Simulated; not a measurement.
# RhSiCu2S4, r2SCAN +U: a self-consistent calculation at fixed positions

Program: an electronic-structure code (development build), plane waves with its own PAW datasets. The cell is a known structure type with other elements put in, then strained and with its atoms displaced. It was generated, and needn't be a real material.

## Input

Lengths are in Å, energies in eV and positions fractional. Keys for the starting density, mixing and convergence are left out.

```yaml
crystal:
  lattice:
    - [-0.00255, 5.484346, -0.0124]
    - [5.235035, -0.00255, -0.01905]
    - [2.634908, 2.753047, -5.065883]
  atoms:
    - { symbol: Rh, position: [0.017646, 0.011971, 0.00119] }
    - { symbol: Si, position: [0.49744, 0.487024, 0.009224] }
    - { symbol: Cu, position: [0.745717, 0.256459, 0.515811] }
    - { symbol: Cu, position: [0.254426, 0.74519, 0.509683] }
    - { symbol: S, position: [0.380323, 0.389732, 0.751072] }
    - { symbol: S, position: [0.593481, 0.142123, 0.257417] }
    - { symbol: S, position: [0.84916, 0.861901, 0.778549] }
    - { symbol: S, position: [0.130378, 0.616942, 0.255213] }
kpoints:
  mp_grid: { grid: [4, 4, 4], shift: [0.0, 0.0, 0.0] }
magnetization:
  spin_polarized: true
scf:
  occupations: { method: gaussian, width: 0.0472 }
hamiltonian:
  pseudopotentials: { kind: paw }
  xc: r2scan
  hubbard:
    projectors: all-electron-ortho-atomic
    sites:
      - { species: Cu, l: d, u_eff: 4.09 }
      - { species: Rh, l: d, u_eff: 1.69 }
basis:
  ecutwfc: 500
```

## Result

- Free energy: -23941.3312 eV per cell, -2992.6664 eV per atom (its zero depends on the PAW datasets)
- Energy extrapolated to zero smearing: -23941.3306 eV per cell
- Valence electrons: 83
- k-points at the start of the run: 36
- Spin: collinear
- Total spin moment of the cell: about 2.9 μB

Electrons near each atom are the smooth valence density's integral over a sphere (radii in Å: Rh 1.40, Si 1.40, Cu 1.40, S 1.32). The spheres may overlap, only waves up to 11 Å⁻¹ are summed, and the values aren't ionic charges. The spin moments are the program's own, from other spheres that don't overlap.

| Atom | Electrons | Spin moment, μB |
|---|---|---|
| Rh 1 | 16.28 | 1.52 |
| Si 2 | 3.80 | 0.03 |
| Cu 3 | 18.81 | 0.08 |
| Cu 4 | 18.86 | 0.08 |
| S 5 | 5.70 | 0.12 |
| S 6 | 5.61 | 0.09 |
| S 7 | 5.55 | 0.11 |
| S 8 | 5.57 | 0.14 |

Long-wave Fourier components of the smooth valence density, as its integral over the cell times exp(-iG·r), in electrons:

| h k l | d, Å | Re | Im |
|---|---|---|---|
| 0 0 1 | 5.050 | -17.1 | 2.42 |
| 1 0 1 | 4.829 | 11.0 | -0.97 |
| 1 0 0 | 4.810 | 9.35 | -1.77 |
| 0 1 1 | 4.662 | 12.8 | -0.77 |
| 0 1 0 | 4.634 | 9.32 | -1.12 |
| 1 -1 0 | 3.789 | -17.7 | -1.00 |
| 1 1 1 | 3.785 | -18.0 | 0.73 |
| 1 1 2 | 3.041 | 39.7 | -17.7 |
| 1 -1 -1 | 3.034 | 42.5 | -8.25 |
| 1 -1 1 | 3.027 | 40.6 | 7.73 |
| 1 1 0 | 3.016 | 40.2 | 8.40 |
| 1 0 2 | 2.875 | 9.91 | -0.61 |
| 1 0 -1 | 2.863 | 11.7 | -0.68 |
| 0 1 2 | 2.841 | 7.39 | 0.08 |

This state isn't known to be the ground state.
